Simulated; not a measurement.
# Mn2Sb2S4Cl2, PBEsol: a self-consistent calculation at fixed positions

Program: an electronic-structure code (development build), plane waves with its own PAW datasets. The cell is a known structure type with other elements put in, then strained and with its atoms displaced. It was generated, and needn't be a real material.

## Input

Lengths are in Å, energies in eV and positions fractional. Keys for the starting density, mixing and convergence are left out.

```yaml
crystal:
  lattice:
    - [0.000902, 3.781203, 0.008007]
    - [6.253563, -1.889118, 0.009094]
    - [0.145339, -0.019888, -9.461932]
  atoms:
    - { symbol: Mn, position: [0.932535, 0.01023, 0.52627] }
    - { symbol: Sb, position: [0.316057, 0.584884, 0.830586] }
    - { symbol: Sb, position: [0.677133, 0.432335, 0.176224] }
    - { symbol: S, position: [0.859271, 0.897423, 0.767465] }
    - { symbol: S, position: [0.032028, 0.143267, 0.249653] }
    - { symbol: Cl, position: [0.26098, 0.734272, 0.409486] }
    - { symbol: Cl, position: [0.617653, 0.291895, 0.552782] }
    - { symbol: S, position: [0.434457, 0.742189, 0.039197] }
    - { symbol: S, position: [0.64361, 0.313609, 0.980581] }
    - { symbol: Mn, position: [0.014272, 0.016441, 0.013048] }
kpoints:
  mp_grid: { grid: [5, 3, 2], shift: [0.5, 0.0, 0.0] }
magnetization:
  spin_polarized: false
scf:
  occupations: { method: fermi_dirac }
  lower_state_search: "off"
hamiltonian:
  pseudopotentials: { kind: paw }
  xc: pbesol
basis:
  ecutwfc: 420
```

## Result

- Free energy: -26212.6153 eV per cell, -2621.2615 eV per atom (its zero depends on the PAW datasets)
- Energy extrapolated to zero smearing: -26212.3590 eV per cell
- Valence electrons: 98
- k-points at the start of the run: 16
- Spin: not polarised

Electrons near each atom are the smooth valence density's integral over a sphere (radii in Å: Mn 1.40, Sb 1.40, S 1.32, Cl 1.28). The spheres may overlap, only waves up to 11 Å⁻¹ are summed, and the values aren't ionic charges.

| Atom | Electrons |
|---|---|
| Mn 1 | 13.95 |
| Sb 2 | 13.15 |
| Sb 3 | 13.41 |
| S 4 | 5.27 |
| S 5 | 5.21 |
| Cl 6 | 6.08 |
| Cl 7 | 6.10 |
| S 8 | 5.49 |
| S 9 | 5.75 |
| Mn 10 | 14.30 |

Long-wave Fourier components of the smooth valence density, as its integral over the cell times exp(-iG·r), in electrons:

| h k l | d, Å | Re | Im |
|---|---|---|---|
| 0 0 1 | 9.462 | 12.8 | -1.23 |
| 0 1 0 | 6.253 | 6.93 | -1.33 |
| 0 1 1 | 5.249 | -19.2 | 3.48 |
| 0 1 -1 | 5.186 | 0.20 | -1.12 |
| 0 0 2 | 4.731 | 17.1 | -4.12 |
| 0 1 2 | 3.797 | 12.0 | -8.07 |
| 0 1 -2 | 3.749 | 38.2 | 2.04 |
| 1 0 0 | 3.620 | 10.0 | 5.34 |
| 1 -1 0 | 3.619 | 17.4 | 5.43 |
| 1 -1 -1 | 3.389 | 18.1 | -3.23 |
| 1 0 -1 | 3.381 | -12.0 | -3.24 |
| 1 0 1 | 3.381 | 3.88 | -3.77 |
| 1 -1 1 | 3.371 | -10.0 | 0.07 |
| 0 0 3 | 3.154 | -14.8 | 2.30 |

This state isn't known to be the ground state.
